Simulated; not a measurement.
# La2O2I2Cu4S3K, PBE: a self-consistent calculation at fixed positions

Program: an electronic-structure code (development build), plane waves with its own PAW datasets. The cell is a stack of two films. It was generated, and needn't be a real material.

## Input

Lengths are in Å, energies in eV and positions fractional. Keys for the starting density, mixing and convergence are left out.

```yaml
crystal:
  lattice:
    - [4.058407, 0.040468, -0.061023]
    - [-0.040468, -4.139473, 0.001479]
    - [-0.294228, -0.007133, 19.534305]
  atoms:
    - { symbol: La, position: [0.922874, 0.570745, 0.31526], spin: 0.0 }
    - { symbol: La, position: [0.359439, 0.090236, 0.176892], spin: 0.0 }
    - { symbol: O, position: [0.398275, 0.653146, 0.250529], spin: 0.0 }
    - { symbol: O, position: [0.866295, 0.122949, 0.24349], spin: 0.0 }
    - { symbol: I, position: [0.893653, 0.579083, 0.078316], spin: 0.0 }
    - { symbol: I, position: [0.385304, 0.174142, 0.416295], spin: 0.0 }
    - { symbol: Cu, position: [0.15825, 0.122148, 0.936556], spin: 1.0 }
    - { symbol: Cu, position: [0.731979, 0.590996, 0.943283], spin: 1.0 }
    - { symbol: Cu, position: [0.233493, 0.115559, 0.790386], spin: 1.0 }
    - { symbol: Cu, position: [0.681108, 0.616557, 0.790296], spin: 1.0 }
    - { symbol: S, position: [0.19503, 0.618792, 0.866218], spin: 0.0 }
    - { symbol: S, position: [0.719293, 0.126225, 0.542576], spin: 0.0 }
    - { symbol: S, position: [0.683966, 0.094851, 0.729531], spin: 0.0 }
    - { symbol: K, position: [0.205089, 0.621116, 0.637359], spin: 0.0 }
kpoints:
  mp_grid: { grid: [5, 4, 1], shift: [0.0, 0.5, 0.5] }
magnetization:
  spin_polarized: true
scf:
  occupations: { method: gaussian, width: 0.1301 }
hamiltonian:
  pseudopotentials: { kind: paw }
  xc: pbe
basis:
  ecutwfc: 420
```

## Result

- Free energy: -59415.3459 eV per cell, -4243.9533 eV per atom (its zero depends on the PAW datasets)
- Energy extrapolated to zero smearing: -59415.3207 eV per cell
- Valence electrons: 171
- k-points at the start of the run: 10
- Spin: collinear
- Total spin moment of the cell: about 1.2 μB

Electrons near each atom are the smooth valence density's integral over a sphere (radii in Å: La 1.40, O 0.95, I 1.40, Cu 1.40, S 1.32, K 1.40). The spheres may overlap, only waves up to 11 Å⁻¹ are summed, and the values aren't ionic charges. The spin moments are the program's own, from other spheres that don't overlap.

| Atom | Electrons | Spin moment, μB |
|---|---|---|
| La 1 | 8.23 | 0.02 |
| La 2 | 8.22 | 0.00 |
| O 3 | 5.66 | 0.00 |
| O 4 | 5.65 | 0.00 |
| I 5 | 15.16 | 0.00 |
| I 6 | 15.11 | 0.10 |
| Cu 7 | 18.22 | -0.01 |
| Cu 8 | 18.28 | 0.00 |
| Cu 9 | 18.54 | 0.00 |
| Cu 10 | 18.49 | 0.00 |
| S 11 | 5.38 | -0.01 |
| S 12 | 5.01 | 0.76 |
| S 13 | 5.40 | 0.01 |
| K 14 | 7.83 | 0.01 |

Long-wave Fourier components of the smooth valence density, as its integral over the cell times exp(-iG·r), in electrons:

| h k l | d, Å | Re | Im |
|---|---|---|---|
| 0 0 1 | 19.528 | 37.2 | 21.3 |
| 0 0 2 | 9.764 | -15.3 | 35.7 |
| 0 0 3 | 6.509 | -8.17 | -1.47 |
| 0 0 4 | 4.882 | 11.7 | 4.07 |
| 0 1 0 | 4.139 | -8.23 | -5.72 |
| 1 0 0 | 4.056 | 3.83 | -2.70 |
| 0 1 1 | 4.049 | -17.7 | 12.2 |
| 0 1 -1 | 4.049 | -10.2 | 11.7 |
| 1 0 -1 | 3.996 | 16.4 | 13.0 |
| 1 0 1 | 3.948 | 21.2 | 8.30 |
| 0 0 5 | 3.905 | 19.5 | 20.4 |
| 0 1 2 | 3.811 | 6.58 | 0.03 |
| 0 1 -2 | 3.810 | -17.0 | -10.0 |
| 1 0 -2 | 3.787 | 1.55 | 12.0 |

This state isn't known to be the ground state.
